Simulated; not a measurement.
# Pd4Bi8, r2SCAN: a self-consistent calculation at fixed positions

Program: an electronic-structure code (development build), plane waves with its own PAW datasets. The cell is a known structure type with other elements put in, at an estimated volume. It was generated, and needn't be a real material.

## Input

Lengths are in Å, energies in eV and positions fractional. Keys for the starting density, mixing and convergence are left out.

```yaml
crystal:
  lattice:
    - [6.583578, 0.0, 0.0]
    - [0.0, 6.583578, 0.0]
    - [0.0, 0.0, 6.583578]
  atoms:
    - { symbol: Pd, position: [0.0, 0.0, 0.0] }
    - { symbol: Pd, position: [0.5, 0.0, 0.5] }
    - { symbol: Pd, position: [0.5, 0.5, 0.0] }
    - { symbol: Pd, position: [0.0, 0.5, 0.5] }
    - { symbol: Bi, position: [0.371, 0.371, 0.371] }
    - { symbol: Bi, position: [0.129, 0.629, 0.871] }
    - { symbol: Bi, position: [0.871, 0.129, 0.629] }
    - { symbol: Bi, position: [0.629, 0.871, 0.129] }
    - { symbol: Bi, position: [0.629, 0.629, 0.629] }
    - { symbol: Bi, position: [0.871, 0.371, 0.129] }
    - { symbol: Bi, position: [0.129, 0.871, 0.371] }
    - { symbol: Bi, position: [0.371, 0.129, 0.871] }
kpoints:
  mp_grid: { grid: [3, 3, 3], shift: [0.5, 0.5, 0.5] }
magnetization:
  spin_polarized: false
scf:
  occupations: { method: fermi_dirac }
  lower_state_search: "off"
hamiltonian:
  pseudopotentials: { kind: paw }
  xc: r2scan
basis:
  ecutwfc: 500
```

## Result

- Free energy: -127233.3230 eV per cell, -10602.7769 eV per atom (its zero depends on the PAW datasets)
- Energy extrapolated to zero smearing: -127233.2694 eV per cell
- Valence electrons: 192
- k-points at the start of the run: 4
- Spin: not polarised

Electrons near each atom are the smooth valence density's integral over a sphere (radii in Å: Pd 1.40, Bi 1.40). The spheres may overlap, only waves up to 11 Å⁻¹ are summed, and the values aren't ionic charges.

| Atom | Electrons |
|---|---|
| Pd 1 | 17.52 |
| Pd 2 | 17.52 |
| Pd 3 | 17.52 |
| Pd 4 | 17.52 |
| Bi 5 | 12.94 |
| Bi 6 | 12.94 |
| Bi 7 | 12.94 |
| Bi 8 | 12.94 |
| Bi 9 | 12.94 |
| Bi 10 | 12.94 |
| Bi 11 | 12.94 |
| Bi 12 | 12.94 |

Long-wave Fourier components of the smooth valence density, as the integral over the cell of the density times exp(-iG·r), in electrons:

| h k l | d, Å | Re | Im |
|---|---|---|---|
| 1 1 1 | 3.801 | 28.9 | 0.00 |
| 1 1 -1 | 3.801 | 28.9 | 0.00 |
| 1 -1 1 | 3.801 | 28.9 | 0.00 |
| 1 -1 -1 | 3.801 | 28.9 | 0.00 |
| 0 0 2 | 3.292 | 46.6 | 0.00 |
| 0 2 0 | 3.292 | 46.6 | 0.00 |
| 2 0 0 | 3.292 | 46.6 | 0.00 |
| 0 2 1 | 2.944 | 44.7 | 0.00 |
| 0 2 -1 | 2.944 | -44.7 | 0.00 |
| 1 0 2 | 2.944 | 44.7 | 0.00 |
| 1 0 -2 | 2.944 | -44.7 | 0.00 |
| 2 1 0 | 2.944 | 44.7 | 0.00 |
| 2 -1 0 | 2.944 | -44.7 | 0.00 |
| 1 2 1 | 2.688 | -27.6 | 0.00 |

This state isn't known to be the ground state.
